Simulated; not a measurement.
# CuF6Zr, r2SCAN: a self-consistent calculation at fixed positions

Program: an electronic-structure code (development build), plane waves with its own PAW datasets. The cell is a known structure type with other elements put in, at an estimated volume. It was generated, and needn't be a real material.

## Input

Lengths are in Å, energies in eV and positions fractional. Keys for the starting density, mixing and convergence are left out.

```yaml
crystal:
  lattice:
    - [0.0, 4.04804278, 4.04804278]
    - [4.04804278, 0.0, 4.04804278]
    - [4.04804278, 4.04804278, 0.0]
  atoms:
    - { symbol: Cu, position: [0.5, 0.5, 0.5], spin: 1.0 }
    - { symbol: F, position: [0.24318, 0.24318, 0.75682] }
    - { symbol: F, position: [0.75682, 0.75682, 0.24318] }
    - { symbol: F, position: [0.75682, 0.24318, 0.24318] }
    - { symbol: F, position: [0.24318, 0.75682, 0.75682] }
    - { symbol: F, position: [0.24318, 0.75682, 0.24318] }
    - { symbol: F, position: [0.75682, 0.24318, 0.75682] }
    - { symbol: Zr, position: [0.0, 0.0, 0.0] }
kpoints:
  mp_grid: { grid: [4, 4, 4], shift: [0.0, 0.0, 0.0] }
magnetization:
  spin_polarized: true
scf:
  occupations: { method: fermi_dirac }
hamiltonian:
  pseudopotentials: { kind: paw }
  xc: r2scan
basis:
  ecutwfc: 500
```

## Result

- Free energy: -15692.2881 eV per cell, -1961.5360 eV per atom (its zero depends on the PAW datasets)
- Energy extrapolated to zero smearing: -15692.2291 eV per cell
- Valence electrons: 73
- k-points at the start of the run: 8
- Spin: collinear
- Total spin moment of the cell: about 1.0 μB

Electrons near each atom are the smooth valence density's integral over a sphere (radii in Å: Cu 1.40, F 0.96, Zr 1.40). The spheres may overlap, only waves up to 11 Å⁻¹ are summed, and the values aren't ionic charges. The spin moments are the program's own, from other spheres that don't overlap.

| Atom | Electrons | Spin moment, μB |
|---|---|---|
| Cu 1 | 18.20 | 0.82 |
| F 2 | 6.78 | 0.03 |
| F 3 | 6.78 | 0.03 |
| F 4 | 6.78 | 0.03 |
| F 5 | 6.78 | 0.03 |
| F 6 | 6.78 | 0.03 |
| F 7 | 6.78 | 0.03 |
| Zr 8 | 10.74 | 0.00 |

Long-wave Fourier components of the smooth valence density, as its integral over the cell times exp(-iG·r), in electrons:

| h k l | d, Å | Re | Im |
|---|---|---|---|
| 0 0 1 | 4.674 | -6.55 | 0.00 |
| 0 1 0 | 4.674 | -6.55 | 0.00 |
| 1 0 0 | 4.674 | -6.55 | 0.00 |
| 1 1 1 | 4.674 | -6.55 | 0.00 |
| 0 1 1 | 4.048 | 35.8 | 0.00 |
| 1 0 1 | 4.048 | 35.8 | 0.00 |
| 1 1 0 | 4.048 | 35.8 | 0.00 |
| 0 1 -1 | 2.862 | 8.87 | 0.00 |
| 1 0 -1 | 2.862 | 8.87 | 0.00 |
| 1 1 2 | 2.862 | 8.87 | 0.00 |
| 1 2 1 | 2.862 | 8.87 | 0.00 |
| 1 -1 0 | 2.862 | 8.87 | 0.00 |
| 2 1 1 | 2.862 | 8.87 | 0.00 |
| 0 1 2 | 2.441 | -8.90 | 0.00 |

A later search on this cell and these settings reached a state 3.2 meV per atom lower, so the state above isn't the ground state.
